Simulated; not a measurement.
# Ir3In3Ho3, a composed functional: a self-consistent calculation at fixed positions

Program: an electronic-structure code (development build), plane waves with its own PAW datasets. The cell is a known structure type with other elements put in, at an estimated volume. It was generated, and needn't be a real material.

## Input

Lengths are in Å, energies in eV and positions fractional. Keys for the starting density, mixing and convergence are left out.

```yaml
crystal:
  lattice:
    - [7.428939, 0.0, 0.0]
    - [-3.714469, 6.433651, 0.0]
    - [0.0, 0.0, 3.899747]
  atoms:
    - { symbol: Ir, position: [0.3333, 0.6667, 0.0] }
    - { symbol: Ir, position: [0.6667, 0.3333, 0.0] }
    - { symbol: Ir, position: [0.0, 0.0, 0.5] }
    - { symbol: In, position: [0.245, 0.0, 0.0] }
    - { symbol: In, position: [0.755, 0.755, 0.0] }
    - { symbol: In, position: [0.0, 0.245, 0.0] }
    - { symbol: Ho, position: [0.585, 0.0, 0.5] }
    - { symbol: Ho, position: [0.415, 0.415, 0.5] }
    - { symbol: Ho, position: [0.0, 0.585, 0.5] }
kpoints:
  mp_grid: { grid: [3, 3, 5], shift: [0.0, 0.0, 0.5] }
magnetization:
  spin_polarized: false
scf:
  occupations: { method: fermi_dirac }
  lower_state_search: "off"
hamiltonian:
  pseudopotentials: { kind: paw }
  xc: { exchange: { b88: 0.83, slater: 0.17 }, correlation: pbe }
basis:
  ecutwfc: 420
```

## Result

- Free energy: -86345.3463 eV per cell, -9593.9274 eV per atom (its zero depends on the PAW datasets)
- Energy extrapolated to zero smearing: -86344.3404 eV per cell
- Valence electrons: 153
- k-points at the start of the run: 12
- Spin: not polarised

Electrons near each atom are the smooth valence density's integral over a sphere (radii in Å: Ir 1.40, In 1.40, Ho 1.40). The spheres may overlap, only waves up to 11 Å⁻¹ are summed, and the values aren't ionic charges.

| Atom | Electrons |
|---|---|
| Ir 1 | 15.96 |
| Ir 2 | 15.96 |
| Ir 3 | 16.19 |
| In 4 | 11.70 |
| In 5 | 11.70 |
| In 6 | 11.70 |
| Ho 7 | 19.03 |
| Ho 8 | 19.03 |
| Ho 9 | 19.03 |

Long-wave Fourier components of the smooth valence density, as its integral over the cell times exp(-iG·r), in electrons:

| h k l | d, Å | Re | Im |
|---|---|---|---|
| 0 1 0 | 6.434 | -1.47 | 0.00 |
| 1 0 0 | 6.434 | -1.47 | 0.00 |
| 1 -1 0 | 6.434 | -1.49 | 0.00 |
| 0 0 1 | 3.900 | -7.54 | 0.00 |
| 1 1 0 | 3.715 | 8.41 | 12.0 |
| 2 -1 0 | 3.715 | 8.41 | -12.0 |
| 1 -2 0 | 3.715 | 8.41 | 12.0 |
| 0 1 1 | 3.335 | -2.82 | 0.00 |
| 0 1 -1 | 3.335 | -2.82 | 0.00 |
| 1 0 1 | 3.335 | -2.82 | 0.00 |
| 1 0 -1 | 3.335 | -2.82 | 0.00 |
| 1 -1 1 | 3.335 | -2.84 | 0.00 |
| 1 -1 -1 | 3.335 | -2.84 | 0.00 |
| 0 2 0 | 3.217 | 19.9 | 0.00 |

This state isn't known to be the ground state.
